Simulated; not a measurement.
# S4SbCo3, r2SCAN: a self-consistent calculation at fixed positions

Program: an electronic-structure code (development build), plane waves with its own PAW datasets. The cell is a known structure type with other elements put in, then strained and with its atoms displaced. It was generated, and needn't be a real material.

## Input

Lengths are in Å, energies in eV and positions fractional. Keys for the starting density, mixing and convergence are left out.

```yaml
crystal:
  lattice:
    - [0.016085, 5.312854, -0.021425]
    - [5.186865, 0.016085, -0.003293]
    - [2.604762, 2.685857, -5.218654]
  atoms:
    - { symbol: S, position: [0.604722, 0.586327, 0.280274] }
    - { symbol: S, position: [0.396499, 0.883137, 0.723091] }
    - { symbol: S, position: [0.15144, 0.136785, 0.251692] }
    - { symbol: S, position: [0.87566, 0.382134, 0.737676] }
    - { symbol: Sb, position: [0.010158, 0.999234, 0.988004] }
    - { symbol: Co, position: [0.24263, 0.765191, 0.478279] }
    - { symbol: Co, position: [0.743226, 0.253153, 0.501492] }
    - { symbol: Co, position: [0.502347, 0.503749, 0.986111] }
kpoints:
  mp_grid: { grid: [4, 4, 4], shift: [0.0, 0.0, 0.0] }
magnetization:
  spin_polarized: false
scf:
  occupations: { method: tetrahedron }
  lower_state_search: "off"
hamiltonian:
  pseudopotentials: { kind: paw }
  xc: r2scan
basis:
  ecutwfc: 500
```

## Result

- Free energy: -25516.5024 eV per cell, -3189.5628 eV per atom (its zero depends on the PAW datasets)
- Valence electrons: 90
- k-points at the start of the run: 36
- Spin: not polarised

Electrons near each atom are the smooth valence density's integral over a sphere (radii in Å: S 1.32, Sb 1.40, Co 1.39). The spheres may overlap, only waves up to 11 Å⁻¹ are summed, and the values aren't ionic charges.

| Atom | Electrons |
|---|---|
| S 1 | 5.58 |
| S 2 | 5.63 |
| S 3 | 5.66 |
| S 4 | 5.62 |
| Sb 5 | 13.35 |
| Co 6 | 17.00 |
| Co 7 | 17.09 |
| Co 8 | 16.87 |

Long-wave Fourier components of the smooth valence density, as its integral over the cell times exp(-iG·r), in electrons:

| h k l | d, Å | Re | Im |
|---|---|---|---|
| 0 0 1 | 5.206 | -5.12 | 0.28 |
| 1 0 1 | 4.748 | -5.86 | -0.92 |
| 1 0 0 | 4.717 | -4.54 | -0.96 |
| 0 1 1 | 4.645 | -2.91 | 0.10 |
| 0 1 0 | 4.640 | -3.04 | -0.72 |
| 1 1 1 | 3.723 | -3.43 | -0.25 |
| 1 -1 0 | 3.700 | -3.55 | -4.00 |
| 1 1 2 | 3.038 | 46.5 | 15.9 |
| 1 -1 1 | 3.023 | 45.7 | -4.88 |
| 1 1 0 | 3.019 | 46.5 | -11.5 |
| 1 -1 -1 | 3.009 | 47.3 | 9.07 |
| 1 0 2 | 2.917 | -0.36 | -0.62 |
| 1 0 -1 | 2.895 | -0.81 | -0.41 |
| 0 1 2 | 2.886 | -6.23 | -1.02 |

This state isn't known to be the ground state.
